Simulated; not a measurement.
# Se2Na2Cu2, a composed functional: a self-consistent calculation at fixed positions

Program: an electronic-structure code (development build), plane waves with its own PAW datasets. The cell is strained, with displaced atoms. It was generated, and needn't be a real material.

## Input

Lengths are in Å, energies in eV and positions fractional. Keys for the starting density, mixing and convergence are left out.

```yaml
crystal:
  lattice:
    - [4.141242, 0.012581, 0.006655]
    - [0.012581, 4.110208, -0.001702]
    - [0.01107, -0.002832, 6.920022]
  atoms:
    - { symbol: Se, position: [0.308769, 0.194878, 0.717498] }
    - { symbol: Se, position: [0.749032, 0.728622, 0.277588] }
    - { symbol: Na, position: [0.328873, 0.240285, 0.166968] }
    - { symbol: Na, position: [0.731151, 0.744702, 0.892027] }
    - { symbol: Cu, position: [0.688361, 0.297749, 0.576877] }
    - { symbol: Cu, position: [0.223375, 0.680254, 0.520079] }
kpoints:
  mp_grid: { grid: [3, 3, 2], shift: [0, 0, 0] }
magnetization:
  spin_polarized: false
scf:
  occupations: { method: fermi_dirac }
hamiltonian:
  pseudopotentials: { kind: paw }
  xc:
    exchange: hjs_pbesol
    correlation: pbesol
    exx: { coeff: 0.207, omega: 0.196 }
basis:
  ecutwfc: 420
```

## Result

The hybrid ran on the mesh above. Its free energy and density were then corrected to a 4×5×3 mesh, by adding the change that a PBEsol run showed between the two meshes.

- Free energy: -27024.6632 eV per cell, -4504.1105 eV per atom (its zero depends on the PAW datasets)
- Valence electrons: 88
- k-points at the start of the run: 10
- Spin: not polarised

Electrons near each atom are the smooth valence density's integral over a sphere (radii in Å: Se 1.40, Na 1.40, Cu 1.40). The spheres may overlap, only waves up to 11 Å⁻¹ are summed, and the values aren't ionic charges.

| Atom | Electrons |
|---|---|
| Se 1 | 15.75 |
| Se 2 | 15.05 |
| Na 3 | 8.30 |
| Na 4 | 8.33 |
| Cu 5 | 19.15 |
| Cu 6 | 18.50 |

Long-wave Fourier components of the smooth valence density, as the integral over the cell of the density times exp(-iG·r), in electrons:

| h k l | d, Å | Re | Im |
|---|---|---|---|
| 0 0 1 | 6.920 | -28.7 | 8.45 |
| 1 0 0 | 4.141 | -12.7 | 0.76 |
| 0 1 0 | 4.110 | -8.93 | -0.11 |
| 1 0 1 | 3.558 | 9.59 | 0.86 |
| 1 0 -1 | 3.549 | -7.09 | 9.32 |
| 0 1 -1 | 3.535 | -7.32 | -0.73 |
| 0 1 1 | 3.533 | 27.6 | 3.45 |
| 0 0 2 | 3.460 | -0.58 | -16.5 |
| 1 1 0 | 2.926 | -7.57 | 10.1 |
| 1 -1 0 | 2.908 | 5.78 | -16.6 |
| 1 1 1 | 2.697 | -27.9 | 0.67 |
| 1 1 -1 | 2.693 | -27.3 | -17.1 |
| 1 -1 1 | 2.684 | 32.7 | -5.36 |
| 1 -1 -1 | 2.679 | 21.4 | 14.1 |

This state isn't known to be the ground state.
